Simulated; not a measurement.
# Cu3BGd, a composed functional: a self-consistent calculation at fixed positions

Program: an electronic-structure code (development build), plane waves with its own PAW datasets. The cell is a known structure type with other elements put in, at an estimated volume. It was generated, and needn't be a real material.

## Input

Lengths are in Å, energies in eV and positions fractional. Keys for the starting density, mixing and convergence are left out.

```yaml
crystal:
  lattice:
    - [4.151314, 0.0, 0.0]
    - [0.0, 4.151314, 0.0]
    - [0.0, 0.0, 4.151314]
  atoms:
    - { symbol: Cu, position: [0.0, 0.5, 0.5] }
    - { symbol: Cu, position: [0.5, 0.0, 0.5] }
    - { symbol: Cu, position: [0.5, 0.5, 0.0] }
    - { symbol: B, position: [0.5, 0.5, 0.5] }
    - { symbol: Gd, position: [0.0, 0.0, 0.0] }
kpoints:
  mp_grid: { grid: [4, 4, 4], shift: [0.5, 0.5, 0.5] }
magnetization:
  spin_polarized: false
scf:
  occupations: { method: fermi_dirac }
  lower_state_search: "off"
hamiltonian:
  pseudopotentials: { kind: paw }
  xc:
    exchange: { pbe: { weight: 1.0, kappa: 0.847, mu: 0.1752 } }
    correlation: { pbe: { weight: 1.0, beta: 0.0764 } }
basis:
  ecutwfc: 420
```

## Result

- Free energy: -29236.7387 eV per cell, -5847.3477 eV per atom (its zero depends on the PAW datasets)
- Energy extrapolated to zero smearing: -29236.2719 eV per cell
- Valence electrons: 78
- k-points at the start of the run: 4
- Spin: not polarised

Electrons near each atom are the smooth valence density's integral over a sphere (radii in Å: Cu 1.40, B 1.15, Gd 1.40). The spheres may overlap, only waves up to 11 Å⁻¹ are summed, and the values aren't ionic charges.

| Atom | Electrons |
|---|---|
| Cu 1 | 18.77 |
| Cu 2 | 18.77 |
| Cu 3 | 18.77 |
| B 4 | 2.98 |
| Gd 5 | 15.96 |

Long-wave Fourier components of the smooth valence density, as its integral over the cell times exp(-iG·r), in electrons:

| h k l | d, Å | Re | Im |
|---|---|---|---|
| 0 0 1 | 4.151 | -5.25 | 0.00 |
| 0 1 0 | 4.151 | -5.25 | 0.00 |
| 1 0 0 | 4.151 | -5.25 | 0.00 |
| 0 1 1 | 2.935 | -2.74 | 0.00 |
| 0 1 -1 | 2.935 | -2.74 | 0.00 |
| 1 0 1 | 2.935 | -2.74 | 0.00 |
| 1 0 -1 | 2.935 | -2.74 | 0.00 |
| 1 1 0 | 2.935 | -2.74 | 0.00 |
| 1 -1 0 | 2.935 | -2.74 | 0.00 |
| 1 1 1 | 2.397 | 46.2 | 0.00 |
| 1 1 -1 | 2.397 | 46.2 | 0.00 |
| 1 -1 1 | 2.397 | 46.2 | 0.00 |
| 1 -1 -1 | 2.397 | 46.2 | 0.00 |
| 0 0 2 | 2.076 | 42.4 | 0.00 |

This state isn't known to be the ground state.
